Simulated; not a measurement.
# LaBAl2Ru2, r2SCAN: a self-consistent calculation at fixed positions

Program: an electronic-structure code (development build), plane waves with its own PAW datasets. The cell is strained, with displaced atoms. It was generated, and needn't be a real material.

## Input

Lengths are in Å, energies in eV and positions fractional. Keys for the starting density, mixing and convergence are left out.

```yaml
crystal:
  lattice:
    - [4.295863, -0.000498, -0.000647]
    - [-0.000498, 4.295547, 2.0e-05]
    - [-0.000871, 2.7e-05, 5.77508]
  atoms:
    - { symbol: La, position: [0.009773, 0.988092, 0.501643] }
    - { symbol: B, position: [0.996381, 0.999001, 0.011625] }
    - { symbol: Al, position: [0.522681, 0.511177, 0.240573] }
    - { symbol: Al, position: [0.480153, 0.481666, 0.739194] }
    - { symbol: Ru, position: [0.008837, 0.494345, 0.018141] }
    - { symbol: Ru, position: [0.48999, 0.005732, 0.983576] }
kpoints:
  mp_grid: { grid: [4, 4, 3], shift: [0.5, 0.5, 0.5] }
magnetization:
  spin_polarized: false
scf:
  occupations: { method: fermi_dirac }
  lower_state_search: "off"
hamiltonian:
  pseudopotentials: { kind: paw }
  xc: r2scan
basis:
  ecutwfc: 500
```

## Result

- Free energy: -19287.2121 eV per cell, -3214.5353 eV per atom (its zero depends on the PAW datasets)
- Energy extrapolated to zero smearing: -19287.1699 eV per cell
- Valence electrons: 52
- k-points at the start of the run: 24
- Spin: not polarised

Electrons near each atom are the smooth valence density's integral over a sphere (radii in Å: La 1.40, B 1.15, Al 1.40, Ru 1.40). The spheres may overlap, only waves up to 11 Å⁻¹ are summed, and the values aren't ionic charges.

| Atom | Electrons |
|---|---|
| La 1 | 8.16 |
| B 2 | 2.97 |
| Al 3 | 2.33 |
| Al 4 | 2.25 |
| Ru 5 | 15.36 |
| Ru 6 | 15.35 |

Long-wave Fourier components of the smooth valence density, as its integral over the cell times exp(-iG·r), in electrons:

| h k l | d, Å | Re | Im |
|---|---|---|---|
| 0 0 1 | 5.775 | 22.0 | -0.24 |
| 1 0 0 | 4.296 | 5.69 | -1.81 |
| 0 1 0 | 4.295 | 5.67 | -0.46 |
| 1 0 -1 | 3.447 | -3.51 | 1.54 |
| 0 1 1 | 3.447 | -3.10 | 1.21 |
| 0 1 -1 | 3.447 | -3.40 | -3.48 |
| 1 0 1 | 3.446 | -3.03 | -3.39 |
| 1 -1 0 | 3.038 | -13.1 | -0.64 |
| 1 1 0 | 3.037 | -13.1 | 0.04 |
| 0 0 2 | 2.888 | 22.1 | -0.57 |
| 1 -1 -1 | 2.689 | -19.3 | 0.32 |
| 1 -1 1 | 2.688 | -19.0 | 0.41 |
| 1 1 -1 | 2.688 | -19.2 | -0.12 |
| 1 1 1 | 2.688 | -19.4 | -0.04 |

This state isn't known to be the ground state.
